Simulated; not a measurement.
# Sc12Te4Os2, r2SCAN: a self-consistent calculation at fixed positions

Program: an electronic-structure code (development build), plane waves with its own PAW datasets. The cell is a crystal's, with a point defect. It was generated, and needn't be a real material.

## Input

Lengths are in Å, energies in eV and positions fractional. Keys for the starting density, mixing and convergence are left out.

```yaml
crystal:
  lattice:
    - [7.807526, 0.008178, -0.005709]
    - [-3.89668, 6.768415, -0.001397]
    - [-0.005785, -0.004974, 7.925496]
  atoms:
    - { symbol: Sc, position: [0.320854, 0.65797, 0.006672] }
    - { symbol: Te, position: [0.344873, 0.67569, 0.504496] }
    - { symbol: Te, position: [0.662364, 0.334902, 0.003835] }
    - { symbol: Te, position: [0.663258, 0.342095, 0.509286] }
    - { symbol: Os, position: [0.998706, 0.991377, 0.25232] }
    - { symbol: Os, position: [0.010181, 0.012898, 0.751447] }
    - { symbol: Sc, position: [0.614021, 0.992354, 0.248038] }
    - { symbol: Sc, position: [0.623189, 0.000274, 0.750773] }
    - { symbol: Sc, position: [0.390568, 0.384694, 0.253536] }
    - { symbol: Sc, position: [0.389668, 0.386297, 0.74597] }
    - { symbol: Te, position: [0.998284, 0.614726, 0.258257] }
    - { symbol: Sc, position: [0.00178, 0.612068, 0.750469] }
    - { symbol: Sc, position: [0.237442, 0.994708, 0.992352] }
    - { symbol: Sc, position: [0.241967, 0.007464, 0.500402] }
    - { symbol: Sc, position: [0.765709, 0.768075, 0.996177] }
    - { symbol: Sc, position: [0.770788, 0.767688, 0.487719] }
    - { symbol: Sc, position: [0.00082, 0.244479, 0.010378] }
    - { symbol: Sc, position: [0.999461, 0.236006, 0.506013] }
kpoints:
  mp_grid: { grid: [3, 3, 3], shift: [0.5, 0.0, 0.5] }
magnetization:
  spin_polarized: false
scf:
  occupations: { method: fermi_dirac }
  lower_state_search: "off"
hamiltonian:
  pseudopotentials: { kind: paw }
  xc: r2scan
basis:
  ecutwfc: 500
```

## Result

- Free energy: -76470.9130 eV per cell, -4248.3841 eV per atom (its zero depends on the PAW datasets)
- Energy extrapolated to zero smearing: -76470.6135 eV per cell
- Valence electrons: 228
- k-points at the start of the run: 14
- Spin: not polarised

Electrons near each atom are the smooth valence density's integral over a sphere (radii in Å: Sc 1.40, Te 1.40, Os 1.40). The spheres may overlap, only waves up to 11 Å⁻¹ are summed, and the values aren't ionic charges.

| Atom | Electrons |
|---|---|
| Sc 1 | 9.56 |
| Te 2 | 14.23 |
| Te 3 | 14.26 |
| Te 4 | 14.28 |
| Os 5 | 14.99 |
| Os 6 | 14.94 |
| Sc 7 | 9.40 |
| Sc 8 | 9.40 |
| Sc 9 | 9.40 |
| Sc 10 | 9.42 |
| Te 11 | 14.14 |
| Sc 12 | 9.40 |
| Sc 13 | 9.59 |
| Sc 14 | 9.60 |
| Sc 15 | 9.57 |
| Sc 16 | 9.64 |
| Sc 17 | 9.57 |
| Sc 18 | 9.58 |

Long-wave Fourier components of the smooth valence density, as the integral over the cell of the density times exp(-iG·r), in electrons:

| h k l | d, Å | Re | Im |
|---|---|---|---|
| 0 0 1 | 7.926 | -5.62 | -4.39 |
| 0 1 0 | 6.772 | 11.5 | -0.56 |
| 1 0 0 | 6.770 | 19.3 | 3.62 |
| 1 -1 0 | 6.758 | 13.4 | -7.80 |
| 1 0 -1 | 5.153 | 1.38 | 7.53 |
| 0 1 -1 | 5.152 | -3.68 | -7.19 |
| 0 1 1 | 5.146 | 7.50 | -0.78 |
| 1 -1 -1 | 5.144 | 3.31 | -5.09 |
| 1 0 1 | 5.143 | 4.19 | -1.30 |
| 1 -1 1 | 5.141 | -2.77 | -0.35 |
| 0 0 2 | 3.963 | 15.1 | -0.83 |
| 1 1 0 | 3.912 | 27.9 | 8.92 |
| 1 -2 0 | 3.905 | 33.3 | 14.0 |
| 2 -1 0 | 3.904 | 26.6 | -8.14 |

This state isn't known to be the ground state.
